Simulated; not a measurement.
# Sc3SnB, PBE: a self-consistent calculation at fixed positions

Program: an electronic-structure code (development build), plane waves with its own PAW datasets. The cell matches entry 1511324 of the Crystallography Open Database, at 1.044 times its volume per atom.

## Input

Lengths are in Å, energies in eV and positions fractional. Keys for the starting density, mixing and convergence are left out.

```yaml
crystal:
  lattice:
    - [4.636536, 0.0, 0.0]
    - [0.0, 4.636536, 0.0]
    - [0.0, 0.0, 4.636536]
  atoms:
    - { symbol: Sc, position: [0.0, 0.5, 0.5] }
    - { symbol: Sc, position: [0.5, 0.0, 0.5] }
    - { symbol: Sc, position: [0.5, 0.5, 0.0] }
    - { symbol: Sn, position: [0.0, 0.0, 0.0] }
    - { symbol: B, position: [0.5, 0.5, 0.5] }
kpoints:
  mp_grid: { grid: [4, 4, 4], shift: [0.0, 0.0, 0.0] }
magnetization:
  spin_polarized: false
scf:
  occupations: { method: fermi_dirac }
  lower_state_search: "off"
hamiltonian:
  pseudopotentials: { kind: paw }
  xc: pbe
basis:
  ecutwfc: 420
```

## Result

- Free energy: -12590.6168 eV per cell, -2518.1234 eV per atom (its zero depends on the PAW datasets)
- Energy extrapolated to zero smearing: -12590.5859 eV per cell
- Valence electrons: 50
- k-points at the start of the run: 10
- Spin: not polarised

Electrons near each atom are the smooth valence density's integral over a sphere (radii in Å: Sc 1.40, Sn 1.40, B 1.15). The spheres may overlap, only waves up to 11 Å⁻¹ are summed, and the values aren't ionic charges.

| Atom | Electrons |
|---|---|
| Sc 1 | 9.62 |
| Sc 2 | 9.62 |
| Sc 3 | 9.62 |
| Sn 4 | 12.30 |
| B 5 | 2.97 |

Long-wave Fourier components of the smooth valence density, as its integral over the cell times exp(-iG·r), in electrons:

| h k l | d, Å | Re | Im |
|---|---|---|---|
| 0 0 1 | 4.636 | 0.10 | 0.00 |
| 0 1 0 | 4.636 | 0.10 | 0.00 |
| 1 0 0 | 4.636 | 0.10 | 0.00 |
| 0 1 1 | 3.279 | 3.84 | 0.00 |
| 0 1 -1 | 3.279 | 3.84 | 0.00 |
| 1 0 1 | 3.279 | 3.84 | 0.00 |
| 1 0 -1 | 3.279 | 3.84 | 0.00 |
| 1 1 0 | 3.279 | 3.84 | 0.00 |
| 1 -1 0 | 3.279 | 3.84 | 0.00 |
| 1 1 1 | 2.677 | 23.2 | 0.00 |
| 1 1 -1 | 2.677 | 23.2 | 0.00 |
| 1 -1 1 | 2.677 | 23.2 | 0.00 |
| 1 -1 -1 | 2.677 | 23.2 | 0.00 |
| 0 0 2 | 2.318 | 21.7 | 0.00 |

This state isn't known to be the ground state.
